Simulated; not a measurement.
# Pt2O2S2La2, PBE: a self-consistent calculation at fixed positions

Program: an electronic-structure code (development build), plane waves with its own PAW datasets. The cell is a known structure type with other elements put in, at an estimated volume, with no exact symmetry. It was generated, and needn't be a real material.

## Input

Lengths are in Å, energies in eV and positions fractional. Keys for the starting density, mixing and convergence are left out.

```yaml
crystal:
  lattice:
    - [3.96951895, -0.00039731, 0.00531437]
    - [-0.00039731, 4.02233954, -0.02628836]
    - [0.0118603, -0.05867148, 8.57467744]
  atoms:
    - { symbol: Pt, position: [0.748032, 0.245261, 0.501658] }
    - { symbol: Pt, position: [0.230333, 0.761237, 0.501146] }
    - { symbol: O, position: [0.754336, 0.244084, 0.003562] }
    - { symbol: O, position: [0.250122, 0.753548, 0.001613] }
    - { symbol: S, position: [0.249885, 0.2455, 0.692928] }
    - { symbol: S, position: [0.743466, 0.741648, 0.308068] }
    - { symbol: La, position: [0.257146, 0.251896, 0.130405] }
    - { symbol: La, position: [0.755314, 0.747327, 0.864776] }
kpoints:
  mp_grid: { grid: [5, 5, 2], shift: [0.0, 0.5, 0.0] }
magnetization:
  spin_polarized: false
scf:
  occupations: { method: gaussian, width: 0.0255 }
  lower_state_search: "off"
hamiltonian:
  pseudopotentials: { kind: paw }
  xc: pbe
basis:
  ecutwfc: 420
```

## Result

- Free energy: -40493.8997 eV per cell, -5061.7375 eV per atom (its zero depends on the PAW datasets)
- Energy extrapolated to zero smearing: -40493.8974 eV per cell
- Valence electrons: 82
- k-points at the start of the run: 26
- Spin: not polarised

Electrons near each atom are the smooth valence density's integral over a sphere (radii in Å: Pt 1.40, O 0.95, S 1.32, La 1.40). The spheres may overlap, only waves up to 11 Å⁻¹ are summed, and the values aren't ionic charges.

| Atom | Electrons |
|---|---|
| Pt 1 | 16.93 |
| Pt 2 | 16.93 |
| O 3 | 5.78 |
| O 4 | 5.78 |
| S 5 | 5.38 |
| S 6 | 5.36 |
| La 7 | 8.44 |
| La 8 | 8.38 |

Long-wave Fourier components of the smooth valence density, as its integral over the cell times exp(-iG·r), in electrons:

| h k l | d, Å | Re | Im |
|---|---|---|---|
| 0 0 1 | 8.574 | -13.0 | 0.30 |
| 0 0 2 | 4.287 | 31.0 | -0.85 |
| 0 1 0 | 4.022 | 1.39 | -0.04 |
| 1 0 0 | 3.970 | 1.41 | 0.09 |
| 0 1 -1 | 3.660 | 0.57 | -0.37 |
| 0 1 1 | 3.623 | -2.64 | 0.12 |
| 1 0 1 | 3.606 | -2.80 | 0.21 |
| 1 0 -1 | 3.599 | 0.27 | -0.70 |
| 0 1 -2 | 2.953 | 12.7 | -0.07 |
| 1 0 2 | 2.917 | -9.30 | 0.06 |
| 0 1 2 | 2.914 | -9.62 | -0.37 |
| 1 0 -2 | 2.909 | 12.0 | -0.33 |
| 0 0 3 | 2.858 | -13.7 | -0.20 |
| 1 -1 0 | 2.825 | -17.1 | -2.02 |

This state isn't known to be the ground state.
